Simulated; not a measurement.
# Sb2Pd2, r2SCAN: a self-consistent calculation at fixed positions

Program: an electronic-structure code (development build), plane waves with its own PAW datasets. The cell is disordered. It was generated, and needn't be a real material.

## Input

Lengths are in Å, energies in eV and positions fractional. Keys for the starting density, mixing and convergence are left out.

```yaml
crystal:
  lattice:
    - [4.088521, -0.184187, -0.266839]
    - [-0.212045, 4.345347, -0.817586]
    - [0.549687, -0.046107, 4.76714]
  atoms:
    - { symbol: Sb, position: [0.957331, 0.533852, 0.317666] }
    - { symbol: Sb, position: [0.438985, 0.598452, 0.727715] }
    - { symbol: Pd, position: [0.990309, 0.060893, 0.831012] }
    - { symbol: Pd, position: [0.496385, 0.960944, 0.278307] }
kpoints:
  mp_grid: { grid: [5, 4, 4], shift: [0.5, 0.5, 0.0] }
magnetization:
  spin_polarized: false
scf:
  occupations: { method: fermi_dirac }
  lower_state_search: "off"
hamiltonian:
  pseudopotentials: { kind: paw }
  xc: r2scan
basis:
  ecutwfc: 500
```

## Result

- Free energy: -26969.9331 eV per cell, -6742.4833 eV per atom (its zero depends on the PAW datasets)
- Energy extrapolated to zero smearing: -26969.9079 eV per cell
- Valence electrons: 66
- k-points at the start of the run: 40
- Spin: not polarised

Electrons near each atom are the smooth valence density's integral over a sphere (radii in Å: Sb 1.40, Pd 1.40). The spheres may overlap, only waves up to 11 Å⁻¹ are summed, and the values aren't ionic charges.

| Atom | Electrons |
|---|---|
| Sb 1 | 13.11 |
| Sb 2 | 13.12 |
| Pd 3 | 17.19 |
| Pd 4 | 17.22 |

Long-wave Fourier components of the smooth valence density, as its integral over the cell times exp(-iG·r), in electrons:

| h k l | d, Å | Re | Im |
|---|---|---|---|
| 0 0 1 | 4.701 | -1.78 | -0.73 |
| 0 1 0 | 4.328 | 7.34 | 7.02 |
| 1 0 0 | 4.086 | 0.39 | -0.66 |
| 0 1 -1 | 3.548 | 5.26 | -3.58 |
| 1 0 1 | 3.139 | 10.3 | 5.84 |
| 1 -1 0 | 3.083 | -3.97 | 11.2 |
| 1 0 -1 | 3.032 | 0.84 | -5.97 |
| 0 1 1 | 2.913 | 10.9 | -4.94 |
| 1 1 0 | 2.870 | -0.38 | -9.03 |
| 1 -1 1 | 2.799 | -2.94 | 32.9 |
| 1 1 -1 | 2.573 | 7.07 | -33.2 |
| 1 -1 -1 | 2.402 | 18.3 | -24.0 |
| 0 0 2 | 2.350 | -24.8 | 14.4 |
| 1 1 1 | 2.343 | 9.09 | 28.8 |

This state isn't known to be the ground state.
